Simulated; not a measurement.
# Ge3SnN8, r2SCAN: a self-consistent calculation at fixed positions

Program: an electronic-structure code (development build), plane waves with its own PAW datasets. The cell is a crystal's, with a point defect. It was generated, and needn't be a real material.

## Input

Lengths are in Å, energies in eV and positions fractional. Keys for the starting density, mixing and convergence are left out.

```yaml
crystal:
  lattice:
    - [4.718028, 0.100465, 0.072216]
    - [0.110679, 4.74982, -0.128104]
    - [0.128206, -0.206437, 8.399986]
  atoms:
    - { symbol: Ge, position: [0.189005, 0.970256, 0.138498] }
    - { symbol: Ge, position: [0.284796, 0.038703, 0.660199] }
    - { symbol: Ge, position: [0.76204, 0.519297, 0.876023] }
    - { symbol: Sn, position: [0.783815, 0.504143, 0.371608] }
    - { symbol: "N", position: [0.98845, 0.081226, 0.981292] }
    - { symbol: "N", position: [0.50053, 0.960385, 0.467895] }
    - { symbol: "N", position: [0.500732, 0.444744, 0.039849] }
    - { symbol: "N", position: [0.023194, 0.567973, 0.514734] }
    - { symbol: "N", position: [0.083874, 0.26319, 0.270073] }
    - { symbol: "N", position: [0.458372, 0.730657, 0.773455] }
    - { symbol: "N", position: [0.560304, 0.275798, 0.73221] }
    - { symbol: "N", position: [0.907713, 0.763941, 0.240081] }
kpoints:
  mp_grid: { grid: [4, 4, 2], shift: [0.5, 0.5, 0.0] }
magnetization:
  spin_polarized: false
scf:
  occupations: { method: fermi_dirac }
  lower_state_search: "off"
hamiltonian:
  pseudopotentials: { kind: paw }
  xc: r2scan
basis:
  ecutwfc: 500
```

## Result

- Free energy: -21995.2328 eV per cell, -1832.9361 eV per atom (its zero depends on the PAW datasets)
- Energy extrapolated to zero smearing: -21995.0540 eV per cell
- Valence electrons: 96
- k-points at the start of the run: 16
- Spin: not polarised

Electrons near each atom are the smooth valence density's integral over a sphere (radii in Å: Ge 1.40, Sn 1.40, N 1.02). The spheres may overlap, only waves up to 11 Å⁻¹ are summed, and the values aren't ionic charges.

| Atom | Electrons |
|---|---|
| Ge 1 | 13.96 |
| Ge 2 | 13.40 |
| Ge 3 | 13.30 |
| Sn 4 | 13.52 |
| N 5 | 4.60 |
| N 6 | 4.44 |
| N 7 | 4.42 |
| N 8 | 4.77 |
| N 9 | 4.80 |
| N 10 | 4.54 |
| N 11 | 4.64 |
| N 12 | 4.83 |

Long-wave Fourier components of the smooth valence density, as its integral over the cell times exp(-iG·r), in electrons:

| h k l | d, Å | Re | Im |
|---|---|---|---|
| 0 0 1 | 8.388 | 1.71 | -0.17 |
| 0 1 0 | 4.742 | -0.83 | 0.38 |
| 1 0 0 | 4.713 | 4.24 | 0.35 |
| 0 1 -1 | 4.224 | -2.86 | -0.09 |
| 0 0 2 | 4.194 | -7.33 | 0.83 |
| 1 0 1 | 4.167 | 3.12 | -16.9 |
| 1 0 -1 | 4.053 | 2.34 | 19.1 |
| 0 1 1 | 4.038 | 3.13 | -1.33 |
| 1 1 0 | 3.422 | -3.69 | -35.4 |
| 1 -1 0 | 3.269 | 2.96 | -36.9 |
| 0 1 -2 | 3.227 | -2.09 | 32.6 |
| 1 0 2 | 3.185 | -33.3 | 5.99 |
| 1 1 -1 | 3.184 | 15.9 | -2.55 |
| 1 1 1 | 3.152 | 20.9 | -4.42 |

This state isn't known to be the ground state.
